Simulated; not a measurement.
# Cl2Cu2Hf, HSE06: a self-consistent calculation at fixed positions

Program: an electronic-structure code (development build), plane waves with its own PAW datasets. The cell is a crystal's, with a point defect. It was generated, and needn't be a real material.

## Input

Lengths are in Å, energies in eV and positions fractional. Keys for the starting density, mixing and convergence are left out.

```yaml
crystal:
  lattice:
    - [5.944192, 3.42833, -0.005399]
    - [-1.985114, 3.434767, 0.001281]
    - [1.974123, 3.430819, 6.453686]
  atoms:
    - { symbol: Cl, position: [0.054309, 0.371058, 0.2201] }
    - { symbol: Cl, position: [0.566083, 0.853884, 0.24389] }
    - { symbol: Cu, position: [0.337047, 0.689175, 0.615619] }
    - { symbol: Cu, position: [0.842617, 0.176106, 0.647823] }
    - { symbol: Hf, position: [0.487347, 0.472253, 0.005466] }
kpoints:
  mp_grid: { grid: [2, 3, 2], shift: [0, 0, 0] }
magnetization:
  spin_polarized: false
scf:
  occupations: { method: fermi_dirac }
hamiltonian:
  pseudopotentials: { kind: paw }
  xc: hse06
basis:
  ecutwfc: 420
```

## Result

The hybrid ran on the mesh above. Its free energy and density were then corrected to a 3×5×3 mesh, by adding the change that a PBE run showed between the two meshes.

- Free energy: -31128.5138 eV per cell, -6225.7028 eV per atom (its zero depends on the PAW datasets)
- Valence electrons: 78
- k-points at the start of the run: 8
- Spin: not polarised

Electrons near each atom are the smooth valence density's integral over a sphere (radii in Å: Cl 1.28, Cu 1.40, Hf 1.40). The spheres may overlap, only waves up to 11 Å⁻¹ are summed, and the values aren't ionic charges.

| Atom | Electrons |
|---|---|
| Cl 1 | 6.16 |
| Cl 2 | 6.19 |
| Cu 3 | 18.01 |
| Cu 4 | 17.98 |
| Hf 5 | 23.39 |

Long-wave Fourier components of the smooth valence density, as its integral over the cell times exp(-iG·r), in electrons:

| h k l | d, Å | Re | Im |
|---|---|---|---|
| 0 0 1 | 6.456 | 0.65 | 13.4 |
| 1 0 0 | 6.063 | -22.1 | -1.70 |
| 1 0 1 | 6.055 | -22.3 | 2.53 |
| 0 1 1 | 3.793 | -17.5 | -3.66 |
| 0 1 0 | 3.792 | -18.3 | -2.49 |
| 1 0 -1 | 3.649 | -16.0 | -1.44 |
| 1 0 2 | 3.643 | -23.5 | -7.31 |
| 1 -1 0 | 3.436 | -1.12 | 31.9 |
| 1 1 1 | 3.433 | -3.94 | 36.3 |
| 2 0 1 | 3.431 | 2.16 | -32.6 |
| 0 0 2 | 3.228 | 7.69 | -32.3 |
| 1 -1 -1 | 3.035 | 39.4 | -7.02 |
| 2 0 0 | 3.032 | 9.83 | 24.3 |
| 1 1 0 | 3.031 | 39.6 | -2.87 |

This state isn't known to be the ground state.
